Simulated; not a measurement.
# Au4Ta2, PBE: a self-consistent calculation at fixed positions

Program: an electronic-structure code (development build), plane waves with its own PAW datasets. The cell is a known structure type with other elements put in, at an estimated volume. It was generated, and needn't be a real material.

## Input

Lengths are in Å, energies in eV and positions fractional. Keys for the starting density, mixing and convergence are left out.

```yaml
crystal:
  lattice:
    - [0.0, 3.76915, 3.76915]
    - [3.76915, 0.0, 3.76915]
    - [3.76915, 3.76915, 0.0]
  atoms:
    - { symbol: Au, position: [0.625, 0.625, 0.625] }
    - { symbol: Au, position: [0.125, 0.625, 0.625] }
    - { symbol: Au, position: [0.625, 0.625, 0.125] }
    - { symbol: Au, position: [0.625, 0.125, 0.625] }
    - { symbol: Ta, position: [0.0, 0.0, 0.0] }
    - { symbol: Ta, position: [0.25, 0.25, 0.25] }
kpoints:
  mp_grid: { grid: [4, 4, 4], shift: [0.0, 0.0, 0.0] }
magnetization:
  spin_polarized: false
scf:
  occupations: { method: gaussian, width: 0.1342 }
  lower_state_search: "off"
hamiltonian:
  pseudopotentials: { kind: paw }
  xc: pbe
basis:
  ecutwfc: 420
```

## Result

- Free energy: -72459.1412 eV per cell, -12076.5235 eV per atom (its zero depends on the PAW datasets)
- Energy extrapolated to zero smearing: -72459.0943 eV per cell
- Valence electrons: 102
- k-points at the start of the run: 8
- Spin: not polarised

Electrons near each atom are the smooth valence density's integral over a sphere (radii in Å: Au 1.40, Ta 1.40). The spheres may overlap, only waves up to 11 Å⁻¹ are summed, and the values aren't ionic charges.

| Atom | Electrons |
|---|---|
| Au 1 | 18.13 |
| Au 2 | 18.13 |
| Au 3 | 18.13 |
| Au 4 | 18.13 |
| Ta 5 | 10.84 |
| Ta 6 | 10.84 |

Long-wave Fourier components of the smooth valence density, as its integral over the cell times exp(-iG·r), in electrons:

| h k l | d, Å | Re | Im |
|---|---|---|---|
| 0 0 1 | 4.352 | -12.0 | 12.0 |
| 0 1 0 | 4.352 | -12.0 | 12.0 |
| 1 0 0 | 4.352 | -12.0 | 12.0 |
| 1 1 1 | 4.352 | -12.0 | -12.0 |
| 0 1 -1 | 2.665 | 11.0 | 0.00 |
| 1 0 -1 | 2.665 | 11.0 | 0.00 |
| 1 1 2 | 2.665 | 11.0 | 0.00 |
| 1 2 1 | 2.665 | 11.0 | 0.00 |
| 1 -1 0 | 2.665 | 11.0 | 0.00 |
| 2 1 1 | 2.665 | 11.0 | 0.00 |
| 0 1 2 | 2.273 | 16.4 | 16.4 |
| 0 2 1 | 2.273 | 16.4 | 16.4 |
| 1 0 2 | 2.273 | 16.4 | 16.4 |
| 1 1 -1 | 2.273 | 16.4 | -16.4 |

This state isn't known to be the ground state.
